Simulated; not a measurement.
# Cr4O6, a composed functional: a self-consistent calculation at fixed positions

Program: an electronic-structure code (development build), plane waves with its own PAW datasets. The cell is strained, with displaced atoms. It was generated, and needn't be a real material.

## Input

Lengths are in Å, energies in eV and positions fractional. Keys for the starting density, mixing and convergence are left out.

```yaml
crystal:
  lattice:
    - [5.50294355, 0.00012961, -0.00062096]
    - [3.15646088, 4.50990691, -0.00075372]
    - [3.15591974, 1.64356212, 4.19959351]
  atoms:
    - { symbol: Cr, position: [0.10098808, 0.09449347, 0.10831823], spin: 3.0 }
    - { symbol: Cr, position: [0.40214929, 0.40017133, 0.38471677], spin: 3.0 }
    - { symbol: Cr, position: [0.8944833, 0.90435267, 0.89320284], spin: 3.0 }
    - { symbol: Cr, position: [0.596773, 0.60340749, 0.60412542], spin: 3.0 }
    - { symbol: O, position: [0.71572445, 0.78728296, 0.24289409] }
    - { symbol: O, position: [0.23879612, 0.70364217, 0.80975099] }
    - { symbol: O, position: [0.80246063, 0.24247837, 0.69824469] }
    - { symbol: O, position: [0.30937522, 0.19840801, 0.75501518] }
    - { symbol: O, position: [0.73384841, 0.30978721, 0.2027925] }
    - { symbol: O, position: [0.19573446, 0.75839762, 0.28769463] }
kpoints:
  mp_grid: { grid: [4, 4, 4], shift: [0.5, 0.5, 0.5] }
magnetization:
  spin_polarized: true
scf:
  occupations: { method: fermi_dirac }
hamiltonian:
  pseudopotentials: { kind: paw }
  xc: { exchange: r2scan, correlation: pbe }
basis:
  ecutwfc: 500
```

## Result

- Free energy: -16922.9722 eV per cell, -1692.2972 eV per atom (its zero depends on the PAW datasets)
- Energy extrapolated to zero smearing: -16922.9275 eV per cell
- Valence electrons: 92
- k-points at the start of the run: 32
- Spin: collinear
- Total spin moment of the cell: about 0.3 μB

Electrons near each atom are the smooth valence density's integral over a sphere (radii in Å: Cr 1.40, O 0.95). The spheres may overlap, only waves up to 11 Å⁻¹ are summed, and the values aren't ionic charges. The spin moments are the program's own, from other spheres that don't overlap.

| Atom | Electrons | Spin moment, μB |
|---|---|---|
| Cr 1 | 17.94 | 1.03 |
| Cr 2 | 17.96 | -1.00 |
| Cr 3 | 18.56 | -0.94 |
| Cr 4 | 17.45 | 1.18 |
| O 5 | 6.38 | 0.00 |
| O 6 | 6.39 | 0.00 |
| O 7 | 6.43 | 0.00 |
| O 8 | 6.24 | 0.00 |
| O 9 | 6.49 | 0.00 |
| O 10 | 6.51 | -0.01 |

Long-wave Fourier components of the smooth valence density, as its integral over the cell times exp(-iG·r), in electrons:

| h k l | d, Å | Re | Im |
|---|---|---|---|
| 1 1 1 | 4.656 | 0.03 | 0.14 |
| 0 0 1 | 4.200 | 1.14 | -0.91 |
| 0 1 0 | 4.200 | 0.51 | 0.53 |
| 1 0 0 | 4.199 | -0.24 | 0.41 |
| 1 1 0 | 3.725 | 22.5 | 0.84 |
| 0 1 1 | 3.725 | 20.5 | 1.83 |
| 1 0 1 | 3.724 | 19.7 | -0.49 |
| 1 2 1 | 2.736 | -36.8 | 0.04 |
| 1 1 2 | 2.736 | -37.8 | -1.71 |
| 2 1 1 | 2.735 | -36.7 | 0.38 |
| 0 1 -1 | 2.543 | 24.4 | -0.59 |
| 1 0 -1 | 2.542 | 24.8 | -0.75 |
| 1 -1 0 | 2.542 | 25.4 | -1.43 |
| 1 2 2 | 2.359 | -1.27 | 0.44 |

This state isn't known to be the ground state.
